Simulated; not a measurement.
# Ti2Al2B2, r2SCAN: a self-consistent calculation at fixed positions

Program: an electronic-structure code (development build), plane waves with its own PAW datasets. The cell is a known structure type with other elements put in, at an estimated volume. It was generated, and needn't be a real material.

## Input

Lengths are in Å, energies in eV and positions fractional. Keys for the starting density, mixing and convergence are left out.

```yaml
crystal:
  lattice:
    - [3.178744, 0.0, 0.0]
    - [1.589372, -6.917472, 0.0]
    - [0.0, 0.0, -3.074399]
  atoms:
    - { symbol: Ti, position: [0.41052, 0.17896, 0.75] }
    - { symbol: Ti, position: [0.58948, 0.82104, 0.25] }
    - { symbol: Al, position: [0.19849, 0.60302, 0.75] }
    - { symbol: Al, position: [0.80151, 0.39698, 0.25] }
    - { symbol: B, position: [0.9662, 0.0676, 0.25] }
    - { symbol: B, position: [0.0338, 0.9324, 0.75] }
kpoints:
  mp_grid: { grid: [6, 3, 6], shift: [0.5, 0.5, 0.5] }
magnetization:
  spin_polarized: false
scf:
  occupations: { method: fermi_dirac }
  lower_state_search: "off"
hamiltonian:
  pseudopotentials: { kind: paw }
  xc: r2scan
basis:
  ecutwfc: 500
```

## Result

- Free energy: -6406.3528 eV per cell, -1067.7255 eV per atom (its zero depends on the PAW datasets)
- Energy extrapolated to zero smearing: -6406.3174 eV per cell
- Valence electrons: 36
- k-points at the start of the run: 27
- Spin: not polarised

Electrons near each atom are the smooth valence density's integral over a sphere (radii in Å: Ti 1.40, Al 1.40, B 1.15). The spheres may overlap, only waves up to 11 Å⁻¹ are summed, and the values aren't ionic charges.

| Atom | Electrons |
|---|---|
| Ti 1 | 11.38 |
| Ti 2 | 11.38 |
| Al 3 | 2.53 |
| Al 4 | 2.53 |
| B 5 | 3.27 |
| B 6 | 3.27 |

Long-wave Fourier components of the smooth valence density, as its integral over the cell times exp(-iG·r), in electrons:

| h k l | d, Å | Re | Im |
|---|---|---|---|
| 0 1 0 | 6.918 | 10.5 | 0.00 |
| 0 2 0 | 3.459 | -7.48 | 0.00 |
| 1 0 0 | 3.098 | -9.45 | 0.00 |
| 1 1 0 | 3.098 | -9.45 | 0.00 |
| 0 1 1 | 2.809 | 11.0 | 0.00 |
| 0 1 -1 | 2.809 | -11.0 | 0.00 |
| 1 2 0 | 2.617 | 2.89 | 0.00 |
| 1 -1 0 | 2.617 | 2.88 | 0.00 |
| 0 3 0 | 2.306 | -10.5 | 0.00 |
| 0 2 1 | 2.298 | 7.52 | 0.00 |
| 0 2 -1 | 2.298 | -7.52 | 0.00 |
| 1 0 1 | 2.182 | 5.81 | 0.00 |
| 1 0 -1 | 2.182 | -5.81 | 0.00 |
| 1 1 1 | 2.182 | -5.81 | 0.00 |

This state isn't known to be the ground state.
